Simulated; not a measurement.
# S6Rb4, PBE: a self-consistent calculation at fixed positions

Program: an electronic-structure code (development build), plane waves with its own PAW datasets. The cell is a known structure type with other elements put in, then strained and with its atoms displaced. It was generated, and needn't be a real material.

## Input

Lengths are in Å, energies in eV and positions fractional. Keys for the starting density, mixing and convergence are left out.

```yaml
crystal:
  lattice:
    - [3.834073, 5.361351, 0.089008]
    - [3.68624, -5.257129, -0.034462]
    - [-0.057368, -0.09155, -7.865327]
  atoms:
    - { symbol: S, position: [0.770531, 0.210129, 0.998995] }
    - { symbol: S, position: [0.217333, 0.803054, 0.480854] }
    - { symbol: Rb, position: [0.104433, 0.879512, 0.039265] }
    - { symbol: Rb, position: [0.9097, 0.139491, 0.518409] }
    - { symbol: S, position: [0.083641, 0.414409, 0.145824] }
    - { symbol: S, position: [0.978406, 0.643039, 0.645558] }
    - { symbol: S, position: [0.646769, 0.943652, 0.131312] }
    - { symbol: S, position: [0.382896, 0.061247, 0.668136] }
    - { symbol: Rb, position: [0.578746, 0.438782, 0.328845] }
    - { symbol: Rb, position: [0.410846, 0.570351, 0.81747] }
kpoints:
  mp_grid: { grid: [3, 3, 3], shift: [0.0, 0.0, 0.5] }
magnetization:
  spin_polarized: false
scf:
  occupations: { method: fermi_dirac }
  lower_state_search: "off"
hamiltonian:
  pseudopotentials: { kind: paw }
  xc: pbe
basis:
  ecutwfc: 420
```

## Result

- Free energy: -18488.9114 eV per cell, -1848.8911 eV per atom (its zero depends on the PAW datasets)
- Energy extrapolated to zero smearing: -18488.9095 eV per cell
- Valence electrons: 72
- k-points at the start of the run: 14
- Spin: not polarised

Electrons near each atom are the smooth valence density's integral over a sphere (radii in Å: S 1.32, Rb 1.40). The spheres may overlap, only waves up to 11 Å⁻¹ are summed, and the values aren't ionic charges.

| Atom | Electrons |
|---|---|
| S 1 | 5.49 |
| S 2 | 5.41 |
| Rb 3 | 7.48 |
| Rb 4 | 7.46 |
| S 5 | 5.22 |
| S 6 | 5.42 |
| S 7 | 5.56 |
| S 8 | 5.27 |
| Rb 9 | 7.45 |
| Rb 10 | 7.46 |

Long-wave Fourier components of the smooth valence density, as its integral over the cell times exp(-iG·r), in electrons:

| h k l | d, Å | Re | Im |
|---|---|---|---|
| 0 0 1 | 7.863 | 0.37 | -0.58 |
| 1 0 0 | 6.216 | 3.72 | -2.16 |
| 0 1 0 | 6.056 | 1.48 | 0.85 |
| 1 -1 0 | 5.307 | -6.63 | 0.22 |
| 1 0 -1 | 4.937 | -7.72 | 1.80 |
| 1 0 1 | 4.818 | 5.93 | -0.69 |
| 0 1 1 | 4.802 | -3.68 | 2.09 |
| 0 1 -1 | 4.794 | 5.06 | 1.04 |
| 1 -1 -1 | 4.446 | -1.36 | 6.17 |
| 1 -1 1 | 4.353 | 0.35 | 4.18 |
| 0 0 2 | 3.932 | 6.52 | -8.63 |
| 1 1 0 | 3.759 | 15.0 | 2.13 |
| 1 1 -1 | 3.410 | -0.70 | 4.25 |
| 1 1 1 | 3.373 | -1.36 | 2.80 |

This state isn't known to be the ground state.
